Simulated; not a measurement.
# PbOYb3, PBE: a self-consistent calculation at fixed positions

Program: an electronic-structure code (development build), plane waves with its own PAW datasets. The cell is a known structure type with other elements put in, then strained and with its atoms displaced. It was generated, and needn't be a real material.

## Input

Lengths are in Å, energies in eV and positions fractional. Keys for the starting density, mixing and convergence are left out.

```yaml
crystal:
  lattice:
    - [4.827328, 0.005418, -0.009209]
    - [0.005418, 4.860633, -0.015793]
    - [-0.009209, -0.015793, 4.852697]
  atoms:
    - { symbol: Pb, position: [0.994745, 0.982659, 0.996569] }
    - { symbol: O, position: [0.514419, 0.518896, 0.476261] }
    - { symbol: Yb, position: [0.009023, 0.467493, 0.49599] }
    - { symbol: Yb, position: [0.519052, 0.973417, 0.50997] }
    - { symbol: Yb, position: [0.48587, 0.434178, 0.012532] }
kpoints:
  mp_grid: { grid: [4, 4, 4], shift: [0.0, 0.0, 0.5] }
magnetization:
  spin_polarized: false
scf:
  occupations: { method: fermi_dirac }
  lower_state_search: "off"
hamiltonian:
  pseudopotentials: { kind: paw }
  xc: pbe
basis:
  ecutwfc: 420
```

## Result

- Free energy: -53863.4674 eV per cell, -10772.6935 eV per atom (its zero depends on the PAW datasets)
- Energy extrapolated to zero smearing: -53863.3919 eV per cell
- Valence electrons: 92
- k-points at the start of the run: 32
- Spin: not polarised

Electrons near each atom are the smooth valence density's integral over a sphere (radii in Å: Pb 1.40, O 0.95, Yb 1.40). The spheres may overlap, only waves up to 11 Å⁻¹ are summed, and the values aren't ionic charges.

| Atom | Electrons |
|---|---|
| Pb 1 | 12.19 |
| O 2 | 5.68 |
| Yb 3 | 22.12 |
| Yb 4 | 22.17 |
| Yb 5 | 22.15 |

Long-wave Fourier components of the smooth valence density, as its integral over the cell times exp(-iG·r), in electrons:

| h k l | d, Å | Re | Im |
|---|---|---|---|
| 0 1 0 | 4.861 | -12.9 | -7.08 |
| 0 0 1 | 4.853 | -14.7 | -1.41 |
| 1 0 0 | 4.827 | -14.5 | 0.32 |
| 0 1 -1 | 3.445 | -2.21 | -9.82 |
| 1 1 0 | 3.429 | -6.49 | 5.27 |
| 1 0 -1 | 3.429 | -4.16 | -3.58 |
| 0 1 1 | 3.423 | -3.77 | -2.37 |
| 1 -1 0 | 3.421 | -3.95 | 3.42 |
| 1 0 1 | 3.416 | -4.62 | -2.06 |
| 1 1 -1 | 2.810 | 47.5 | 14.7 |
| 1 -1 1 | 2.799 | 47.3 | -16.4 |
| 1 -1 -1 | 2.794 | 48.4 | -11.9 |
| 1 1 1 | 2.791 | 48.1 | 10.3 |
| 0 2 0 | 2.430 | 45.7 | 21.2 |

This state isn't known to be the ground state.
